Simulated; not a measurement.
# AlMgO3F, r2SCAN: a self-consistent calculation at fixed positions

Program: an electronic-structure code (development build), plane waves with its own PAW datasets. The cell is a crystal's, with a point defect. It was generated, and needn't be a real material.

## Input

Lengths are in Å, energies in eV and positions fractional. Keys for the starting density, mixing and convergence are left out.

```yaml
crystal:
  lattice:
    - [3.815828, 0.008375, 0.05203]
    - [0.005468, 2.547407, -0.002547]
    - [0.23669, -0.003698, 4.091339]
  atoms:
    - { symbol: Al, position: [0.965628, 0.985287, 0.005394] }
    - { symbol: Mg, position: [0.468626, 0.554853, 0.504664] }
    - { symbol: O, position: [0.684938, 0.080511, 0.293164] }
    - { symbol: O, position: [0.285522, 0.017277, 0.702511] }
    - { symbol: F, position: [0.761414, 0.539435, 0.846516] }
    - { symbol: O, position: [0.21795, 0.513387, 0.161898] }
kpoints:
  mp_grid: { grid: [5, 7, 5], shift: [0.0, 0.5, 0.5] }
magnetization:
  spin_polarized: false
scf:
  occupations: { method: fermi_dirac }
  lower_state_search: "off"
hamiltonian:
  pseudopotentials: { kind: paw }
  xc: r2scan
total_charge: -1
basis:
  ecutwfc: 500
```

## Result

- Free energy: -4965.9949 eV per cell, -827.6658 eV per atom (its zero depends on the PAW datasets)
- Energy extrapolated to zero smearing: -4965.9569 eV per cell
- Valence electrons: 39
- k-points at the start of the run: 88
- Spin: not polarised

Electrons near each atom are the smooth valence density's integral over a sphere (radii in Å: Al 1.40, Mg 1.40, O 0.95, F 0.96). The spheres may overlap, only waves up to 11 Å⁻¹ are summed, and the values aren't ionic charges.

| Atom | Electrons |
|---|---|
| Al 1 | 8.57 |
| Mg 2 | 14.48 |
| O 3 | 6.21 |
| O 4 | 6.22 |
| F 5 | 7.11 |
| O 6 | 6.03 |

Long-wave Fourier components of the smooth valence density, as its integral over the cell times exp(-iG·r), in electrons:

| h k l | d, Å | Re | Im |
|---|---|---|---|
| 0 0 1 | 4.088 | -3.67 | 0.69 |
| 1 0 0 | 3.806 | -8.46 | -0.72 |
| 1 0 1 | 2.890 | 9.13 | 2.52 |
| 1 0 -1 | 2.692 | 8.26 | 2.24 |
| 0 1 0 | 2.547 | -7.16 | 1.42 |
| 0 1 -1 | 2.164 | 1.63 | -0.30 |
| 0 1 1 | 2.160 | -2.36 | -1.06 |
| 1 1 0 | 2.121 | 3.39 | -1.47 |
| 1 -1 0 | 2.113 | 1.81 | 0.73 |
| 0 0 2 | 2.044 | -2.65 | 0.47 |
| 1 1 1 | 1.913 | 4.83 | -1.55 |
| 1 -1 1 | 1.909 | 5.90 | 0.11 |
| 2 0 0 | 1.903 | -6.18 | 0.57 |
| 1 0 2 | 1.857 | -13.3 | -1.25 |

This state isn't known to be the ground state.
